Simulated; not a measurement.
# CeP2O6H2, PBE: a self-consistent calculation at fixed positions

Program: an electronic-structure code (development build), plane waves with its own PAW datasets. The cell is strained, with displaced atoms. It was generated, and needn't be a real material.

## Input

Lengths are in Å, energies in eV and positions fractional. Keys for the starting density, mixing and convergence are left out.

```yaml
crystal:
  lattice:
    - [2.801492, 4.769324, -0.040307]
    - [-2.973252, 4.868489, 0.163443]
    - [-0.201027, 0.070142, 5.482355]
  atoms:
    - { symbol: Ce, position: [0.970206, 0.018733, 0.476561] }
    - { symbol: P, position: [0.692584, 0.653116, 0.194321] }
    - { symbol: P, position: [0.32269, 0.345463, 0.789327] }
    - { symbol: O, position: [0.816707, 0.821638, 0.251529] }
    - { symbol: O, position: [0.348039, 0.834276, 0.235397] }
    - { symbol: O, position: [0.828995, 0.411277, 0.266423] }
    - { symbol: O, position: [0.604322, 0.18875, 0.74261] }
    - { symbol: O, position: [0.190366, 0.199398, 0.738352] }
    - { symbol: O, position: [0.204384, 0.607499, 0.715858] }
    - { symbol: H, position: [0.671703, 0.669263, 0.947334] }
    - { symbol: H, position: [0.319393, 0.298833, 0.074373] }
kpoints:
  mp_grid: { grid: [4, 4, 4], shift: [0.0, 0.5, 0.0] }
magnetization:
  spin_polarized: false
scf:
  occupations: { method: fermi_dirac }
  lower_state_search: "off"
hamiltonian:
  pseudopotentials: { kind: paw }
  xc: pbe
basis:
  ecutwfc: 420
```

## Result

- Free energy: -11524.5219 eV per cell, -1047.6838 eV per atom (its zero depends on the PAW datasets)
- Energy extrapolated to zero smearing: -11524.5091 eV per cell
- Valence electrons: 60
- k-points at the start of the run: 32
- Spin: not polarised

Electrons near each atom are the smooth valence density's integral over a sphere (radii in Å: Ce 1.40, P 1.39, O 0.95, H 0.66). The spheres may overlap, only waves up to 11 Å⁻¹ are summed, and the values aren't ionic charges.

| Atom | Electrons |
|---|---|
| Ce 1 | 9.30 |
| P 2 | 10.12 |
| P 3 | 11.27 |
| O 4 | 6.01 |
| O 5 | 5.68 |
| O 6 | 6.28 |
| O 7 | 6.01 |
| O 8 | 6.06 |
| O 9 | 6.11 |
| H 10 | 0.83 |
| H 11 | 0.69 |

Long-wave Fourier components of the smooth valence density, as its integral over the cell times exp(-iG·r), in electrons:

| h k l | d, Å | Re | Im |
|---|---|---|---|
| 0 0 1 | 5.471 | -6.51 | -1.24 |
| 0 1 0 | 5.019 | 3.64 | -1.14 |
| 1 0 0 | 4.872 | 5.28 | -0.30 |
| 1 1 0 | 4.816 | 1.74 | 1.15 |
| 0 1 1 | 3.844 | 9.60 | -0.39 |
| 1 0 -1 | 3.729 | -22.8 | 2.88 |
| 1 1 1 | 3.658 | -22.5 | -2.05 |
| 1 1 -1 | 3.573 | 7.35 | -1.19 |
| 0 1 -1 | 3.568 | -20.9 | 3.04 |
| 1 0 1 | 3.554 | 6.85 | -3.75 |
| 1 -1 0 | 2.881 | 1.28 | -0.14 |
| 1 2 0 | 2.845 | 2.43 | 2.78 |
| 2 1 0 | 2.765 | 0.39 | -2.23 |
| 0 0 2 | 2.735 | -22.2 | -1.81 |

This state isn't known to be the ground state.
